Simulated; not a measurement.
# YSbPd, PBE: a self-consistent calculation at fixed positions

Program: an electronic-structure code (development build), plane waves with its own PAW datasets. The cell is a known structure type with other elements put in, then strained and with its atoms displaced. It was generated, and needn't be a real material.

## Input

Lengths are in Å, energies in eV and positions fractional. Keys for the starting density, mixing and convergence are left out.

```yaml
crystal:
  lattice:
    - [0.032805, 3.311138, 3.343013]
    - [3.319271, 0.032521, 3.343297]
    - [3.322826, 3.314977, 0.028966]
  atoms:
    - { symbol: "Y", position: [0.498967, 0.507185, 0.500361] }
    - { symbol: Sb, position: [0.040984, 0.956958, 0.013078] }
    - { symbol: Pd, position: [0.221054, 0.247986, 0.254525] }
kpoints:
  mp_grid: { grid: [5, 5, 5], shift: [0.5, 0.0, 0.5] }
magnetization:
  spin_polarized: false
scf:
  occupations: { method: fermi_dirac }
  lower_state_search: "off"
hamiltonian:
  pseudopotentials: { kind: paw }
  xc: pbe
basis:
  ecutwfc: 420
```

## Result

- Free energy: -17309.1910 eV per cell, -5769.7303 eV per atom (its zero depends on the PAW datasets)
- Energy extrapolated to zero smearing: -17309.1878 eV per cell
- Valence electrons: 44
- k-points at the start of the run: 63
- Spin: not polarised

Electrons near each atom are the smooth valence density's integral over a sphere (radii in Å: Y 1.40, Sb 1.40, Pd 1.40). The spheres may overlap, only waves up to 11 Å⁻¹ are summed, and the values aren't ionic charges.

| Atom | Electrons |
|---|---|
| Y 1 | 8.92 |
| Sb 2 | 13.21 |
| Pd 3 | 17.45 |

Long-wave Fourier components of the smooth valence density, as the integral over the cell of the density times exp(-iG·r), in electrons:

| h k l | d, Å | Re | Im |
|---|---|---|---|
| 1 1 1 | 3.858 | 1.65 | 13.1 |
| 0 0 1 | 3.814 | 3.52 | -14.5 |
| 0 1 0 | 3.808 | 3.75 | -10.5 |
| 1 0 0 | 3.808 | 6.08 | -16.2 |
| 1 1 0 | 3.329 | 3.14 | -2.55 |
| 0 1 1 | 3.304 | 2.69 | 1.71 |
| 1 0 1 | 3.297 | 2.45 | -5.08 |
| 1 2 1 | 2.355 | 19.7 | 2.72 |
| 2 1 1 | 2.352 | 19.0 | 0.77 |
| 1 1 2 | 2.347 | 19.7 | 0.05 |
| 1 0 -1 | 2.335 | 19.4 | 0.73 |
| 0 1 -1 | 2.332 | 19.3 | 2.60 |
| 1 -1 0 | 2.321 | 18.5 | -1.74 |
| 2 2 1 | 2.016 | 5.61 | -7.01 |

This state isn't known to be the ground state.
